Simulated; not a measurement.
# Ba2Cd2In2F2, r2SCAN: a self-consistent calculation at fixed positions

Program: an electronic-structure code (development build), plane waves with its own PAW datasets. The cell is disordered. It was generated, and needn't be a real material.

## Input

Lengths are in Å, energies in eV and positions fractional. Keys for the starting density, mixing and convergence are left out.

```yaml
crystal:
  lattice:
    - [7.386862, -0.487841, 0.561961]
    - [0.001115, 6.05028, -0.110952]
    - [-1.030235, 0.407331, 4.592752]
  atoms:
    - { symbol: Ba, position: [0.889258, 0.872131, 0.862366] }
    - { symbol: Ba, position: [0.343389, 0.924214, 0.588625] }
    - { symbol: Cd, position: [0.505677, 0.445795, 0.502056] }
    - { symbol: Cd, position: [0.887447, 0.427935, 0.476914] }
    - { symbol: In, position: [0.206735, 0.505412, 0.040778] }
    - { symbol: In, position: [0.618804, 0.227901, 0.051023] }
    - { symbol: F, position: [0.23758, 0.124145, 0.046584] }
    - { symbol: F, position: [0.201886, 0.484833, 0.545379] }
kpoints:
  mp_grid: { grid: [3, 3, 4], shift: [0.5, 0.5, 0.0] }
magnetization:
  spin_polarized: false
scf:
  occupations: { method: fermi_dirac }
  lower_state_search: "off"
hamiltonian:
  pseudopotentials: { kind: paw }
  xc: r2scan
basis:
  ecutwfc: 500
```

## Result

- Free energy: -41310.9956 eV per cell, -5163.8745 eV per atom (its zero depends on the PAW datasets)
- Energy extrapolated to zero smearing: -41310.9201 eV per cell
- Valence electrons: 100
- k-points at the start of the run: 19
- Spin: not polarised

Electrons near each atom are the smooth valence density's integral over a sphere (radii in Å: Ba 1.40, Cd 1.40, In 1.40, F 0.96). The spheres may overlap, only waves up to 11 Å⁻¹ are summed, and the values aren't ionic charges.

| Atom | Electrons |
|---|---|
| Ba 1 | 7.38 |
| Ba 2 | 7.38 |
| Cd 3 | 18.86 |
| Cd 4 | 18.75 |
| In 5 | 11.42 |
| In 6 | 11.51 |
| F 7 | 6.70 |
| F 8 | 6.75 |

Long-wave Fourier components of the smooth valence density, as its integral over the cell times exp(-iG·r), in electrons:

| h k l | d, Å | Re | Im |
|---|---|---|---|
| 1 0 0 | 7.329 | -5.70 | -5.12 |
| 0 1 0 | 6.027 | -32.9 | -21.1 |
| 1 -1 0 | 4.792 | -7.54 | -8.88 |
| 0 0 1 | 4.663 | -14.9 | -0.28 |
| 1 1 0 | 4.529 | 5.81 | 8.66 |
| 1 0 -1 | 4.222 | 2.95 | -9.46 |
| 0 1 1 | 3.799 | 20.6 | 6.06 |
| 1 0 1 | 3.699 | 4.04 | -6.58 |
| 2 0 0 | 3.665 | -1.11 | 5.02 |
| 1 -1 -1 | 3.608 | 4.34 | -0.34 |
| 0 1 -1 | 3.587 | 36.6 | -4.62 |
| 1 1 -1 | 3.325 | -4.69 | 19.1 |
| 2 -1 0 | 3.214 | -1.42 | 2.10 |
| 1 1 1 | 3.178 | -7.66 | 19.0 |

This state isn't known to be the ground state.
